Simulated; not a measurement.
# CuFeB2, a composed functional: a self-consistent calculation at fixed positions

Program: an electronic-structure code (development build), plane waves with its own PAW datasets. The cell is a known structure type with other elements put in, then strained and with its atoms displaced. It was generated, and needn't be a real material.

## Input

Lengths are in Å, energies in eV and positions fractional. Keys for the starting density, mixing and convergence are left out.

```yaml
crystal:
  lattice:
    - [0.787726, -2.98904, 0.024764]
    - [0.002413, 1.620149, -2.558623]
    - [5.185816, 2.95469, -0.051056]
  atoms:
    - { symbol: Cu, position: [0.022652, 0.023368, 0.985259] }
    - { symbol: Fe, position: [0.537911, 0.507699, 0.497652] }
    - { symbol: B, position: [0.076143, 0.87594, 0.337637] }
    - { symbol: B, position: [0.863827, 0.060846, 0.651813] }
kpoints:
  mp_grid: { grid: [5, 5, 2], shift: [0, 0, 0] }
magnetization:
  spin_polarized: false
scf:
  occupations: { method: fermi_dirac }
hamiltonian:
  pseudopotentials: { kind: paw }
  xc: { exchange: pbe, correlation: pbe, exx: { coeff: 0.27 } }
basis:
  ecutwfc: 420
```

## Result

The hybrid ran on the mesh above. Its free energy and density were then corrected to a 7×7×3 mesh, by adding the change that a PBE run showed between the two meshes.

- Free energy: -11409.5160 eV per cell, -2852.3790 eV per atom (its zero depends on the PAW datasets)
- Valence electrons: 41
- k-points at the start of the run: 26
- Spin: not polarised

Electrons near each atom are the smooth valence density's integral over a sphere (radii in Å: Cu 1.40, Fe 1.40, B 1.15). The spheres may overlap, only waves up to 11 Å⁻¹ are summed, and the values aren't ionic charges.

| Atom | Electrons |
|---|---|
| Cu 1 | 18.60 |
| Fe 2 | 16.92 |
| B 3 | 3.01 |
| B 4 | 3.11 |

Long-wave Fourier components of the smooth valence density, as its integral over the cell times exp(-iG·r), in electrons:

| h k l | d, Å | Re | Im |
|---|---|---|---|
| 0 0 1 | 5.686 | 0.32 | 1.32 |
| 0 0 2 | 2.843 | 24.0 | 2.88 |
| 1 -1 -1 | 2.640 | 4.54 | 0.92 |
| 1 0 0 | 2.607 | 4.86 | 0.99 |
| 1 -1 0 | 2.544 | 24.2 | -1.91 |
| 0 1 0 | 2.543 | 4.56 | -1.06 |
| 1 0 -1 | 2.506 | 22.9 | -5.75 |
| 0 1 1 | 2.482 | 23.3 | -1.10 |
| 1 -1 -2 | 2.269 | 20.1 | -4.25 |
| 1 0 1 | 2.254 | 20.3 | -3.06 |
| 0 1 -1 | 2.189 | 19.9 | -3.75 |
| 1 -1 1 | 2.097 | 2.15 | 2.65 |
| 0 1 2 | 2.076 | 2.30 | 0.45 |
| 1 0 -2 | 2.071 | 1.95 | -1.57 |

This state isn't known to be the ground state.
